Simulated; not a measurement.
# CeTi, PBE +U: a self-consistent calculation at fixed positions

Program: an electronic-structure code (development build), plane waves with its own PAW datasets. The cell is a known structure type with other elements put in, at an estimated volume. It was generated, and needn't be a real material.

## Input

Lengths are in Å, energies in eV and positions fractional. Keys for the starting density, mixing and convergence are left out.

```yaml
crystal:
  lattice:
    - [0.0, 2.82766312, 2.82766312]
    - [2.82766312, 0.0, 2.82766312]
    - [2.82766312, 2.82766312, 0.0]
  atoms:
    - { symbol: Ce, position: [0.0, 0.0, 0.0] }
    - { symbol: Ti, position: [0.5, 0.5, 0.5] }
kpoints:
  mp_grid: { grid: [6, 6, 6], shift: [0.0, 0.0, 0.0] }
magnetization:
  spin_polarized: true
scf:
  occupations: { method: fermi_dirac }
hamiltonian:
  pseudopotentials: { kind: paw }
  xc: pbe
  hubbard:
    projectors: all-electron-ortho-atomic
    sites:
      - { species: Ce, l: f, u_eff: 4.15 }
      - { species: Ti, l: d, u_eff: 1.95 }
basis:
  ecutwfc: 420
```

## Result

- Free energy: -9070.3973 eV per cell, -4535.1986 eV per atom (its zero depends on the PAW datasets)
- Energy extrapolated to zero smearing: -9070.3507 eV per cell
- Valence electrons: 24
- k-points at the start of the run: 112 (the crystal's symmetry wasn't imposed)
- Spin: collinear
- Total spin moment of the cell: about 3.0 μB

Electrons near each atom are the smooth valence density's integral over a sphere (radii in Å: Ce 1.40, Ti 1.40). The spheres may overlap, only waves up to 11 Å⁻¹ are summed, and the values aren't ionic charges. The spin moments are the program's own, from other spheres that don't overlap.

| Atom | Electrons | Spin moment, μB |
|---|---|---|
| Ce 1 | 9.71 | 1.15 |
| Ti 2 | 11.07 | 1.29 |

Long-wave Fourier components of the smooth valence density, as its integral over the cell times exp(-iG·r), in electrons:

| h k l | d, Å | Re | Im |
|---|---|---|---|
| 0 0 1 | 3.265 | -2.52 | 0.00 |
| 0 1 0 | 3.265 | -2.52 | 0.00 |
| 1 0 0 | 3.265 | -2.52 | 0.00 |
| 1 1 1 | 3.265 | -2.52 | 0.00 |
| 0 1 1 | 2.828 | 11.0 | 0.00 |
| 1 0 1 | 2.828 | 11.0 | 0.00 |
| 1 1 0 | 2.828 | 11.0 | 0.00 |
| 0 1 -1 | 2.000 | 6.38 | 0.00 |
| 1 0 -1 | 2.000 | 6.40 | 0.00 |
| 1 1 2 | 2.000 | 6.40 | 0.00 |
| 1 2 1 | 2.000 | 6.38 | 0.00 |
| 1 -1 0 | 2.000 | 6.38 | 0.00 |
| 2 1 1 | 2.000 | 6.40 | 0.00 |
| 0 1 2 | 1.705 | -3.40 | 0.00 |

This state isn't known to be the ground state. An open f shell has many self-consistent states, and a run often ends in a higher one.
